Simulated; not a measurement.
# S4Lu3, PBE: a self-consistent calculation at fixed positions

Program: an electronic-structure code (development build), plane waves with its own PAW datasets. The cell is a known structure type with other elements put in, at an estimated volume. It was generated, and needn't be a real material.

## Input

Lengths are in Å, energies in eV and positions fractional. Keys for the starting density, mixing and convergence are left out.

```yaml
crystal:
  lattice:
    - [0.0, 3.5335, 0.0]
    - [6.758342, -1.76675, 0.0]
    - [2.793873, 0.0, -5.680405]
  atoms:
    - { symbol: S, position: [0.6386, 0.2772, 0.0249] }
    - { symbol: S, position: [0.3614, 0.7228, 0.9751] }
    - { symbol: Lu, position: [0.0, 0.0, 0.0] }
    - { symbol: Lu, position: [0.2558, 0.5116, 0.693] }
    - { symbol: Lu, position: [0.7442, 0.4884, 0.307] }
    - { symbol: S, position: [0.109, 0.218, 0.5497] }
    - { symbol: S, position: [0.891, 0.782, 0.4503] }
kpoints:
  mp_grid: { grid: [5, 3, 3], shift: [0.5, 0.0, 0.0] }
magnetization:
  spin_polarized: false
scf:
  occupations: { method: gaussian, width: 0.0445 }
  lower_state_search: "off"
hamiltonian:
  pseudopotentials: { kind: paw }
  xc: pbe
basis:
  ecutwfc: 420
```

## Result

- Free energy: -47816.8904 eV per cell, -6830.9843 eV per atom (its zero depends on the PAW datasets)
- Energy extrapolated to zero smearing: -47816.8876 eV per cell
- Valence electrons: 99
- k-points at the start of the run: 23
- Spin: not polarised

Electrons near each atom are the smooth valence density's integral over a sphere (radii in Å: S 1.32, Lu 1.40). The spheres may overlap, only waves up to 11 Å⁻¹ are summed, and the values aren't ionic charges.

| Atom | Electrons |
|---|---|
| S 1 | 5.55 |
| S 2 | 5.55 |
| Lu 3 | 23.14 |
| Lu 4 | 23.24 |
| Lu 5 | 23.24 |
| S 6 | 5.61 |
| S 7 | 5.61 |

Long-wave Fourier components of the smooth valence density, as the integral over the cell of the density times exp(-iG·r), in electrons:

| h k l | d, Å | Re | Im |
|---|---|---|---|
| 0 1 0 | 6.064 | -21.9 | 0.00 |
| 0 0 1 | 5.680 | 6.86 | 0.00 |
| 0 1 1 | 5.542 | 32.2 | 0.00 |
| 0 1 -1 | 3.454 | 30.6 | 0.00 |
| 1 0 0 | 3.393 | 17.9 | 0.00 |
| 1 -1 0 | 3.393 | 17.9 | 0.00 |
| 0 2 1 | 3.361 | 11.2 | 0.00 |
| 0 1 2 | 3.164 | 41.0 | 0.00 |
| 1 0 1 | 3.085 | 44.8 | 0.00 |
| 1 -1 -1 | 3.085 | 44.8 | 0.00 |
| 0 2 0 | 3.032 | 41.2 | 0.00 |
| 0 0 2 | 2.840 | 0.17 | 0.00 |
| 0 2 2 | 2.771 | -19.4 | 0.00 |
| 1 0 -1 | 2.766 | -21.6 | 0.00 |

This state isn't known to be the ground state.
